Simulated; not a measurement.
# In2Y2Au2, PBEsol: a self-consistent calculation at fixed positions

Program: an electronic-structure code (development build), plane waves with its own PAW datasets. The cell is a known structure type with other elements put in, at an estimated volume. It was generated, and needn't be a real material.

## Input

Lengths are in Å, energies in eV and positions fractional. Keys for the starting density, mixing and convergence are left out.

```yaml
crystal:
  lattice:
    - [2.297747, 3.979814, 0.0]
    - [-2.297747, 3.979814, 0.0]
    - [0.0, 0.0, 7.308973]
  atoms:
    - { symbol: In, position: [0.6667, 0.6666, 0.47249] }
    - { symbol: In, position: [0.3334, 0.3333, 0.97249] }
    - { symbol: "Y", position: [0.0, 0.0, 0.2498] }
    - { symbol: "Y", position: [0.0, 0.0, 0.7498] }
    - { symbol: Au, position: [0.6667, 0.6666, 0.07] }
    - { symbol: Au, position: [0.3334, 0.3333, 0.57] }
kpoints:
  mp_grid: { grid: [5, 5, 3], shift: [0.0, 0.0, 0.5] }
magnetization:
  spin_polarized: false
scf:
  occupations: { method: fermi_dirac, width: 0.0107 }
  lower_state_search: "off"
hamiltonian:
  pseudopotentials: { kind: paw }
  xc: pbesol
basis:
  ecutwfc: 420
```

## Result

- Free energy: -44659.3650 eV per cell, -7443.2275 eV per atom (its zero depends on the PAW datasets)
- Energy extrapolated to zero smearing: -44659.3632 eV per cell
- Valence electrons: 86
- k-points at the start of the run: 24
- Spin: not polarised

Electrons near each atom are the smooth valence density's integral over a sphere (radii in Å: In 1.40, Y 1.40, Au 1.40). The spheres may overlap, only waves up to 11 Å⁻¹ are summed, and the values aren't ionic charges.

| Atom | Electrons |
|---|---|
| In 1 | 11.69 |
| In 2 | 11.69 |
| Y 3 | 8.88 |
| Y 4 | 8.88 |
| Au 5 | 17.99 |
| Au 6 | 17.99 |

Long-wave Fourier components of the smooth valence density, as the integral over the cell of the density times exp(-iG·r), in electrons:

| h k l | d, Å | Re | Im |
|---|---|---|---|
| 0 1 0 | 3.980 | -9.90 | -0.01 |
| 1 0 0 | 3.980 | -9.90 | 0.01 |
| 1 1 0 | 3.980 | -9.89 | 0.00 |
| 0 0 2 | 3.655 | 21.1 | -15.0 |
| 0 1 1 | 3.495 | 12.3 | 6.09 |
| 0 1 -1 | 3.495 | -12.3 | 6.09 |
| 1 0 1 | 3.495 | 12.3 | 6.09 |
| 1 0 -1 | 3.495 | -12.3 | 6.09 |
| 1 1 1 | 3.495 | -12.3 | -6.09 |
| 1 1 -1 | 3.495 | 12.3 | -6.09 |
| 0 1 2 | 2.692 | -22.2 | 5.71 |
| 0 1 -2 | 2.692 | -22.2 | -5.72 |
| 1 0 2 | 2.692 | -22.2 | 5.72 |
| 1 0 -2 | 2.692 | -22.2 | -5.71 |

This state isn't known to be the ground state.
